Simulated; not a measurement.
# Se4Tl2In2, r2SCAN: a self-consistent calculation at fixed positions

Program: an electronic-structure code (development build), plane waves with its own PAW datasets. The cell is a crystal's, with a point defect. It was generated, and needn't be a real material.

## Input

Lengths are in Å, energies in eV and positions fractional. Keys for the starting density, mixing and convergence are left out.

```yaml
crystal:
  lattice:
    - [3.897419, -0.048803, 0.005069]
    - [-1.990974, 3.564323, -0.002253]
    - [0.019694, 0.001263, 15.186372]
  atoms:
    - { symbol: Se, position: [0.334877, 0.660652, 0.591284] }
    - { symbol: Se, position: [0.633997, 0.311535, 0.100053] }
    - { symbol: Tl, position: [0.33806, 0.694718, 0.902421] }
    - { symbol: Se, position: [0.689093, 0.325236, 0.403768] }
    - { symbol: Se, position: [0.332114, 0.667148, 0.24559] }
    - { symbol: Tl, position: [0.667264, 0.322056, 0.749612] }
    - { symbol: In, position: [0.993966, 0.005964, 0.99906] }
    - { symbol: In, position: [0.000176, 0.995995, 0.501108] }
kpoints:
  mp_grid: { grid: [5, 5, 2], shift: [0.5, 0.0, 0.0] }
magnetization:
  spin_polarized: false
scf:
  occupations: { method: fermi_dirac, width: 0.0362 }
  lower_state_search: "off"
hamiltonian:
  pseudopotentials: { kind: paw }
  xc: r2scan
basis:
  ecutwfc: 500
```

## Result

- Free energy: -56053.2367 eV per cell, -7006.6546 eV per atom (its zero depends on the PAW datasets)
- Energy extrapolated to zero smearing: -56053.2244 eV per cell
- Valence electrons: 116
- k-points at the start of the run: 26
- Spin: not polarised

Electrons near each atom are the smooth valence density's integral over a sphere (radii in Å: Se 1.40, Tl 1.40, In 1.40). The spheres may overlap, only waves up to 11 Å⁻¹ are summed, and the values aren't ionic charges.

| Atom | Electrons |
|---|---|
| Se 1 | 15.09 |
| Se 2 | 14.87 |
| Tl 3 | 11.46 |
| Se 4 | 14.93 |
| Se 5 | 14.54 |
| Tl 6 | 11.19 |
| In 7 | 11.63 |
| In 8 | 11.45 |

Long-wave Fourier components of the smooth valence density, as the integral over the cell of the density times exp(-iG·r), in electrons:

| h k l | d, Å | Re | Im |
|---|---|---|---|
| 0 0 1 | 15.186 | -2.72 | -5.38 |
| 0 0 2 | 7.593 | 16.8 | -3.83 |
| 0 0 3 | 5.062 | -2.58 | 1.05 |
| 0 0 4 | 3.797 | 4.59 | -1.46 |
| 0 1 0 | 3.539 | -11.4 | -0.98 |
| 1 -1 0 | 3.449 | -16.9 | 1.20 |
| 0 1 1 | 3.447 | -1.06 | 0.38 |
| 0 1 -1 | 3.447 | 8.70 | -5.90 |
| 1 0 0 | 3.379 | -15.2 | -0.22 |
| 1 -1 1 | 3.365 | -1.36 | -0.59 |
| 1 -1 -1 | 3.362 | 6.56 | -7.15 |
| 1 0 1 | 3.300 | 2.63 | 4.65 |
| 1 0 -1 | 3.296 | -4.82 | -2.15 |
| 0 1 2 | 3.208 | 20.5 | -1.00 |

This state isn't known to be the ground state.
